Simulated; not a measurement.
# Si2SmAg2, PBE: a self-consistent calculation at fixed positions

Program: an electronic-structure code (development build), plane waves with its own PAW datasets. The cell is strained, with displaced atoms. It was generated, and needn't be a real material.

## Input

Lengths are in Å, energies in eV and positions fractional. Keys for the starting density, mixing and convergence are left out.

```yaml
crystal:
  lattice:
    - [0.002168, 4.118291, 0.026795]
    - [4.014483, 0.002168, 0.050508]
    - [1.94357, 2.025876, -5.287716]
  atoms:
    - { symbol: Si, position: [0.384983, 0.367904, 0.236269] }
    - { symbol: Si, position: [0.591738, 0.632473, 0.763913] }
    - { symbol: Sm, position: [0.9848, 0.028508, 0.986312] }
    - { symbol: Ag, position: [0.732364, 0.236825, 0.503665] }
    - { symbol: Ag, position: [0.254896, 0.731, 0.5164] }
kpoints:
  mp_grid: { grid: [5, 5, 4], shift: [0.0, 0.5, 0.0] }
magnetization:
  spin_polarized: false
scf:
  occupations: { method: fermi_dirac }
  lower_state_search: "off"
hamiltonian:
  pseudopotentials: { kind: paw }
  xc: pbe
basis:
  ecutwfc: 420
```

## Result

- Free energy: -24694.0419 eV per cell, -4938.8084 eV per atom (its zero depends on the PAW datasets)
- Energy extrapolated to zero smearing: -24693.6512 eV per cell
- Valence electrons: 62
- k-points at the start of the run: 51
- Spin: not polarised

Electrons near each atom are the smooth valence density's integral over a sphere (radii in Å: Si 1.40, Sm 1.40, Ag 1.40). The spheres may overlap, only waves up to 11 Å⁻¹ are summed, and the values aren't ionic charges.

| Atom | Electrons |
|---|---|
| Si 1 | 3.56 |
| Si 2 | 3.74 |
| Sm 3 | 13.73 |
| Ag 4 | 18.48 |
| Ag 5 | 18.49 |

Long-wave Fourier components of the smooth valence density, as the integral over the cell of the density times exp(-iG·r), in electrons:

| h k l | d, Å | Re | Im |
|---|---|---|---|
| 0 0 1 | 5.325 | -19.6 | 3.18 |
| 1 0 0 | 3.858 | 5.54 | 0.72 |
| 1 0 1 | 3.824 | 11.2 | 1.67 |
| 0 1 0 | 3.787 | 7.37 | -1.95 |
| 0 1 1 | 3.725 | 6.90 | -1.00 |
| 1 1 1 | 2.875 | -14.1 | -1.74 |
| 1 -1 0 | 2.873 | -14.5 | 3.87 |
| 1 0 -1 | 2.706 | 9.28 | 0.21 |
| 0 1 -1 | 2.692 | 9.81 | -1.81 |
| 1 0 2 | 2.672 | 4.91 | 2.40 |
| 0 0 2 | 2.662 | 28.6 | -1.56 |
| 0 1 2 | 2.627 | 9.60 | -0.09 |
| 1 1 0 | 2.559 | 29.1 | 2.50 |
| 1 -1 1 | 2.538 | 28.1 | -0.18 |

This state isn't known to be the ground state. Spin polarisation was switched off, and a magnetic state may lie much lower.
